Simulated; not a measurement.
# Hg2Cu4Si2O8, PBE: a self-consistent calculation at fixed positions

Program: an electronic-structure code (development build), plane waves with its own PAW datasets. The cell is a known structure type with other elements put in, at an estimated volume. It was generated, and needn't be a real material.

## Input

Lengths are in Å, energies in eV and positions fractional. Keys for the starting density, mixing and convergence are left out.

```yaml
crystal:
  lattice:
    - [6.685353, 0.0, 0.0]
    - [0.0, 5.694377, 0.0]
    - [0.0, 0.0, 5.490983]
  atoms:
    - { symbol: Hg, position: [0.0, 0.34757, 0.87283] }
    - { symbol: Hg, position: [0.5, 0.65243, 0.37283] }
    - { symbol: Cu, position: [0.24779, 0.17667, 0.36705] }
    - { symbol: Cu, position: [0.25221, 0.82333, 0.86705] }
    - { symbol: Cu, position: [0.75221, 0.17667, 0.36705] }
    - { symbol: Cu, position: [0.74779, 0.82333, 0.86705] }
    - { symbol: Si, position: [0.0, 0.68042, 0.3742] }
    - { symbol: Si, position: [0.5, 0.31958, 0.8742] }
    - { symbol: O, position: [0.0, 0.3642, 0.468] }
    - { symbol: O, position: [0.5, 0.6358, 0.968] }
    - { symbol: O, position: [0.0, 0.7045, 0.0337] }
    - { symbol: O, position: [0.5, 0.2955, 0.5337] }
    - { symbol: O, position: [0.27593, 0.16155, 0.9983] }
    - { symbol: O, position: [0.22407, 0.83845, 0.4983] }
    - { symbol: O, position: [0.72407, 0.16155, 0.9983] }
    - { symbol: O, position: [0.77593, 0.83845, 0.4983] }
kpoints:
  mp_grid: { grid: [3, 3, 4], shift: [0.5, 0.5, 0.0] }
magnetization:
  spin_polarized: false
scf:
  occupations: { method: gaussian, width: 0.0625 }
  lower_state_search: "off"
hamiltonian:
  pseudopotentials: { kind: paw }
  xc: pbe
basis:
  ecutwfc: 420
```

## Result

- Free energy: -59932.4013 eV per cell, -3745.7751 eV per atom (its zero depends on the PAW datasets)
- Energy extrapolated to zero smearing: -59932.3958 eV per cell
- Valence electrons: 172
- k-points at the start of the run: 12
- Spin: not polarised

Electrons near each atom are the smooth valence density's integral over a sphere (radii in Å: Hg 1.40, Cu 1.40, Si 1.40, O 0.95). The spheres may overlap, only waves up to 11 Å⁻¹ are summed, and the values aren't ionic charges.

| Atom | Electrons |
|---|---|
| Hg 1 | 18.59 |
| Hg 2 | 18.59 |
| Cu 3 | 18.67 |
| Cu 4 | 18.67 |
| Cu 5 | 18.67 |
| Cu 6 | 18.67 |
| Si 7 | 4.13 |
| Si 8 | 4.13 |
| O 9 | 5.65 |
| O 10 | 5.65 |
| O 11 | 5.67 |
| O 12 | 5.67 |
| O 13 | 5.65 |
| O 14 | 5.65 |
| O 15 | 5.65 |
| O 16 | 5.65 |

Long-wave Fourier components of the smooth valence density, as its integral over the cell times exp(-iG·r), in electrons:

| h k l | d, Å | Re | Im |
|---|---|---|---|
| 0 1 0 | 5.694 | 10.3 | 0.00 |
| 1 1 0 | 4.335 | 0.00 | -17.9 |
| 1 -1 0 | 4.335 | 0.00 | 17.9 |
| 1 0 1 | 4.243 | 15.0 | 14.6 |
| 1 0 -1 | 4.243 | 15.0 | -14.6 |
| 0 1 1 | 3.953 | -22.4 | 19.3 |
| 0 1 -1 | 3.953 | 22.4 | 19.3 |
| 1 1 1 | 3.402 | -8.66 | -9.03 |
| 1 1 -1 | 3.402 | -8.66 | 9.03 |
| 1 -1 1 | 3.402 | -8.66 | -9.03 |
| 1 -1 -1 | 3.402 | -8.66 | 9.03 |
| 2 0 0 | 3.343 | -30.6 | 0.00 |
| 2 1 0 | 2.883 | -56.8 | 0.00 |
| 2 -1 0 | 2.883 | -56.8 | 0.00 |

This state isn't known to be the ground state.
